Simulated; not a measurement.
# ZrF2, PBE: a self-consistent calculation at fixed positions

Program: an electronic-structure code (development build), plane waves with its own PAW datasets. The cell is a known structure type with other elements put in, then strained and with its atoms displaced. It was generated, and needn't be a real material.

## Input

Lengths are in Å, energies in eV and positions fractional. Keys for the starting density, mixing and convergence are left out.

```yaml
crystal:
  lattice:
    - [-0.002767, 2.608508, 2.600259]
    - [2.604275, -0.001644, 2.599136]
    - [2.603566, 2.606676, -0.000935]
  atoms:
    - { symbol: Zr, position: [0.013389, 0.011907, 0.981191] }
    - { symbol: F, position: [0.240996, 0.244033, 0.238584] }
    - { symbol: F, position: [0.747066, 0.763017, 0.727405] }
kpoints:
  mp_grid: { grid: [6, 6, 6], shift: [0.5, 0.0, 0.0] }
magnetization:
  spin_polarized: false
scf:
  occupations: { method: fermi_dirac }
  lower_state_search: "off"
hamiltonian:
  pseudopotentials: { kind: paw }
  xc: pbe
basis:
  ecutwfc: 420
```

## Result

- Free energy: -5801.8468 eV per cell, -1933.9489 eV per atom (its zero depends on the PAW datasets)
- Energy extrapolated to zero smearing: -5801.8099 eV per cell
- Valence electrons: 26
- k-points at the start of the run: 108
- Spin: not polarised

Electrons near each atom are the smooth valence density's integral over a sphere (radii in Å: Zr 1.40, F 0.96). The spheres may overlap, only waves up to 11 Å⁻¹ are summed, and the values aren't ionic charges.

| Atom | Electrons |
|---|---|
| Zr 1 | 10.21 |
| F 2 | 6.80 |
| F 3 | 6.80 |

Long-wave Fourier components of the smooth valence density, as its integral over the cell times exp(-iG·r), in electrons:

| h k l | d, Å | Re | Im |
|---|---|---|---|
| 1 0 0 | 3.010 | 6.11 | -0.51 |
| 0 1 0 | 3.008 | 6.54 | -0.47 |
| 0 0 1 | 3.007 | 5.49 | 0.66 |
| 1 1 1 | 3.006 | 5.44 | -0.33 |
| 1 0 1 | 2.608 | -4.81 | -1.26 |
| 0 1 1 | 2.605 | -4.87 | -0.62 |
| 1 1 0 | 2.600 | -4.94 | -0.95 |
| 1 -1 0 | 1.845 | 9.95 | 0.42 |
| 1 1 2 | 1.842 | 9.74 | 1.87 |
| 2 1 1 | 1.842 | 9.80 | 0.85 |
| 0 1 -1 | 1.841 | 9.79 | -1.44 |
| 1 0 -1 | 1.841 | 9.85 | -1.02 |
| 1 2 1 | 1.840 | 9.82 | 0.44 |
| 2 0 1 | 1.573 | 1.67 | -0.08 |

This state isn't known to be the ground state.
